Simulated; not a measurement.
# GeOs2, r2SCAN with spin-orbit coupling: a self-consistent calculation at fixed positions

Program: an electronic-structure code (development build), plane waves with its own PAW datasets. The cell is a known structure type with other elements put in, at an estimated volume. It was generated, and needn't be a real material.

## Input

Lengths are in Å, energies in eV and positions fractional. Keys for the starting density, mixing and convergence are left out.

```yaml
crystal:
  lattice:
    - [0.0, 3.100833, 3.100833]
    - [3.100833, 0.0, 3.100833]
    - [3.100833, 3.100833, 0.0]
  atoms:
    - { symbol: Ge, position: [0.0, 0.0, 0.0] }
    - { symbol: Os, position: [0.25, 0.25, 0.25], spin: 2, spin_axis: [0.70711, 0.70711, 0.0] }
    - { symbol: Os, position: [0.75, 0.75, 0.75], spin: 2, spin_axis: [0.70711, 0.70711, 0.0] }
kpoints:
  mp_grid: { grid: [5, 5, 5], shift: [0.0, 0.0, 0.0] }
magnetization:
  noncollinear: true
  spin_orbit: true
scf:
  occupations: { method: cold, width: 0.2635 }
hamiltonian:
  pseudopotentials: { kind: paw_fr }
  xc: r2scan
basis:
  ecutwfc: 500
```

## Result

- Free energy: -27042.3324 eV per cell, -9014.1108 eV per atom (its zero depends on the PAW datasets)
- Energy extrapolated to zero smearing: -27042.3393 eV per cell
- Valence electrons: 46
- k-points at the start of the run: 27
- Spin: spinor wavefunctions
- Total spin moment of the cell: about (1.4, 1.4, 0.0) μB

Electrons near each atom are the smooth valence density's integral over a sphere (radii in Å: Ge 1.40, Os 1.40). The spheres may overlap, only waves up to 11 Å⁻¹ are summed, and the values aren't ionic charges. The spin moments are the program's own, under a smooth weight round each atom that overlaps its neighbours', so an atom can show some of a neighbour's spin and they needn't add up to the total.

| Atom | Electrons | Spin moment (x, y, z), μB |
|---|---|---|
| Ge 1 | 13.22 | -0.01, -0.01, 0.00 |
| Os 2 | 14.42 | 0.56, 0.56, 0.00 |
| Os 3 | 14.42 | 0.56, 0.56, 0.00 |

Long-wave Fourier components of the smooth valence density, as its integral over the cell times exp(-iG·r), in electrons:

| h k l | d, Å | Re | Im |
|---|---|---|---|
| 0 0 1 | 3.580 | 10.5 | 0.00 |
| 0 1 0 | 3.580 | 10.5 | 0.00 |
| 1 0 0 | 3.580 | 10.5 | 0.00 |
| 1 1 1 | 3.580 | 10.5 | 0.00 |
| 0 1 1 | 3.101 | -8.82 | 0.00 |
| 1 0 1 | 3.101 | -8.82 | 0.00 |
| 1 1 0 | 3.101 | -8.83 | 0.00 |
| 0 1 -1 | 2.193 | 19.8 | 0.00 |
| 1 0 -1 | 2.193 | 19.8 | 0.00 |
| 1 1 2 | 2.193 | 19.8 | 0.00 |
| 1 2 1 | 2.193 | 19.8 | 0.00 |
| 1 -1 0 | 2.193 | 19.8 | 0.00 |
| 2 1 1 | 2.193 | 19.8 | 0.00 |
| 0 1 2 | 1.870 | 6.78 | 0.00 |

This state isn't known to be the ground state.
